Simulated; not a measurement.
# Ru4Sb4, r2SCAN: a self-consistent calculation at fixed positions

Program: an electronic-structure code (development build), plane waves with its own PAW datasets. The cell is strained, with displaced atoms. It was generated, and needn't be a real material.

## Input

Lengths are in Å, energies in eV and positions fractional. Keys for the starting density, mixing and convergence are left out.

```yaml
crystal:
  lattice:
    - [5.99858, -0.06382, -0.127863]
    - [-0.039639, 3.736156, -0.032095]
    - [-0.141139, -0.057038, 6.57246]
  atoms:
    - { symbol: Ru, position: [0.012744, 0.250282, 0.192717] }
    - { symbol: Ru, position: [0.483325, 0.715403, 0.696554] }
    - { symbol: Ru, position: [0.509635, 0.233702, 0.267743] }
    - { symbol: Ru, position: [0.978264, 0.756768, 0.781913] }
    - { symbol: Sb, position: [0.201207, 0.30135, 0.568433] }
    - { symbol: Sb, position: [0.268977, 0.714527, 0.068431] }
    - { symbol: Sb, position: [0.742818, 0.248204, 0.939337] }
    - { symbol: Sb, position: [0.789007, 0.716444, 0.440437] }
kpoints:
  mp_grid: { grid: [3, 5, 3], shift: [0.0, 0.5, 0.0] }
magnetization:
  spin_polarized: false
scf:
  occupations: { method: fermi_dirac, width: 0.0259 }
  lower_state_search: "off"
hamiltonian:
  pseudopotentials: { kind: paw }
  xc: r2scan
basis:
  ecutwfc: 500
```

## Result

- Free energy: -49558.3231 eV per cell, -6194.7904 eV per atom (its zero depends on the PAW datasets)
- Energy extrapolated to zero smearing: -49558.3147 eV per cell
- Valence electrons: 124
- k-points at the start of the run: 23
- Spin: not polarised

Electrons near each atom are the smooth valence density's integral over a sphere (radii in Å: Ru 1.40, Sb 1.40). The spheres may overlap, only waves up to 11 Å⁻¹ are summed, and the values aren't ionic charges.

| Atom | Electrons |
|---|---|
| Ru 1 | 15.61 |
| Ru 2 | 15.32 |
| Ru 3 | 15.28 |
| Ru 4 | 15.56 |
| Sb 5 | 13.40 |
| Sb 6 | 13.43 |
| Sb 7 | 13.56 |
| Sb 8 | 13.38 |

Long-wave Fourier components of the smooth valence density, as its integral over the cell times exp(-iG·r), in electrons:

| h k l | d, Å | Re | Im |
|---|---|---|---|
| 0 0 1 | 6.567 | 1.57 | 0.00 |
| 1 0 0 | 5.993 | 4.78 | 0.46 |
| 1 0 -1 | 4.525 | 6.08 | -1.76 |
| 1 0 1 | 4.335 | 3.98 | 2.13 |
| 0 1 0 | 3.735 | -8.53 | -0.18 |
| 0 0 2 | 3.284 | -9.75 | -8.51 |
| 0 1 -1 | 3.272 | 29.0 | -2.35 |
| 0 1 1 | 3.222 | -21.7 | -7.00 |
| 1 -1 0 | 3.201 | -0.05 | 4.41 |
| 1 1 0 | 3.139 | 0.98 | 2.44 |
| 2 0 0 | 2.997 | 5.73 | 2.33 |
| 1 0 -2 | 2.933 | 29.3 | -0.16 |
| 1 -1 -1 | 2.886 | -26.0 | -3.08 |
| 1 1 -1 | 2.875 | 29.9 | -0.96 |

This state isn't known to be the ground state.
